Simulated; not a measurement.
# O6Sc2Pt2, BLYP: a self-consistent calculation at fixed positions

Program: an electronic-structure code (development build), plane waves with its own PAW datasets. The cell is a known structure type with other elements put in, then strained and with its atoms displaced. It was generated, and needn't be a real material.

## Input

Lengths are in Å, energies in eV and positions fractional. Keys for the starting density, mixing and convergence are left out.

```yaml
crystal:
  lattice:
    - [3.114161, -0.032193, -0.024067]
    - [1.608166, -4.902512, -0.002445]
    - [0.056607, 0.014213, -7.237966]
  atoms:
    - { symbol: O, position: [0.930927, 0.196751, 0.729303] }
    - { symbol: O, position: [0.08973, 0.866311, 0.23682] }
    - { symbol: Sc, position: [0.216131, 0.489956, 0.7471] }
    - { symbol: Sc, position: [0.741948, 0.491251, 0.254952] }
    - { symbol: O, position: [0.634603, 0.741876, 0.951854] }
    - { symbol: O, position: [0.336349, 0.251519, 0.458482] }
    - { symbol: O, position: [0.350374, 0.244076, 0.05414] }
    - { symbol: O, position: [0.679863, 0.753047, 0.54209] }
    - { symbol: Pt, position: [0.974253, 0.984018, 0.00016] }
    - { symbol: Pt, position: [0.971645, 0.011229, 0.503535] }
kpoints:
  mp_grid: { grid: [6, 4, 3], shift: [0.5, 0.5, 0.0] }
magnetization:
  spin_polarized: false
scf:
  occupations: { method: fermi_dirac }
  lower_state_search: "off"
hamiltonian:
  pseudopotentials: { kind: paw }
  xc: blyp
basis:
  ecutwfc: 420
```

## Result

- Free energy: -32796.3868 eV per cell, -3279.6387 eV per atom (its zero depends on the PAW datasets)
- Energy extrapolated to zero smearing: -32796.2797 eV per cell
- Valence electrons: 94
- k-points at the start of the run: 36
- Spin: not polarised

Electrons near each atom are the smooth valence density's integral over a sphere (radii in Å: O 0.95, Sc 1.40, Pt 1.40). The spheres may overlap, only waves up to 11 Å⁻¹ are summed, and the values aren't ionic charges.

| Atom | Electrons |
|---|---|
| O 1 | 5.83 |
| O 2 | 5.84 |
| Sc 3 | 9.71 |
| Sc 4 | 9.43 |
| O 5 | 5.77 |
| O 6 | 5.79 |
| O 7 | 5.71 |
| O 8 | 5.78 |
| Pt 9 | 17.80 |
| Pt 10 | 17.96 |

Long-wave Fourier components of the smooth valence density, as its integral over the cell times exp(-iG·r), in electrons:

| h k l | d, Å | Re | Im |
|---|---|---|---|
| 0 0 1 | 7.237 | -0.94 | 0.13 |
| 0 1 0 | 4.886 | 17.3 | -1.65 |
| 0 1 -1 | 4.057 | -2.54 | 4.86 |
| 0 1 1 | 4.042 | 3.12 | 1.69 |
| 0 0 2 | 3.619 | 17.1 | -2.76 |
| 1 1 0 | 2.985 | 12.4 | 1.59 |
| 1 0 0 | 2.949 | 19.9 | 3.10 |
| 0 1 -2 | 2.914 | 30.0 | 3.73 |
| 0 1 2 | 2.902 | 27.2 | 0.25 |
| 1 1 1 | 2.772 | -3.86 | -1.95 |
| 1 0 1 | 2.746 | 2.06 | 1.07 |
| 1 1 -1 | 2.746 | 5.25 | 3.92 |
| 1 0 -1 | 2.716 | -4.71 | -3.12 |
| 0 2 0 | 2.443 | 8.59 | 2.75 |

This state isn't known to be the ground state.
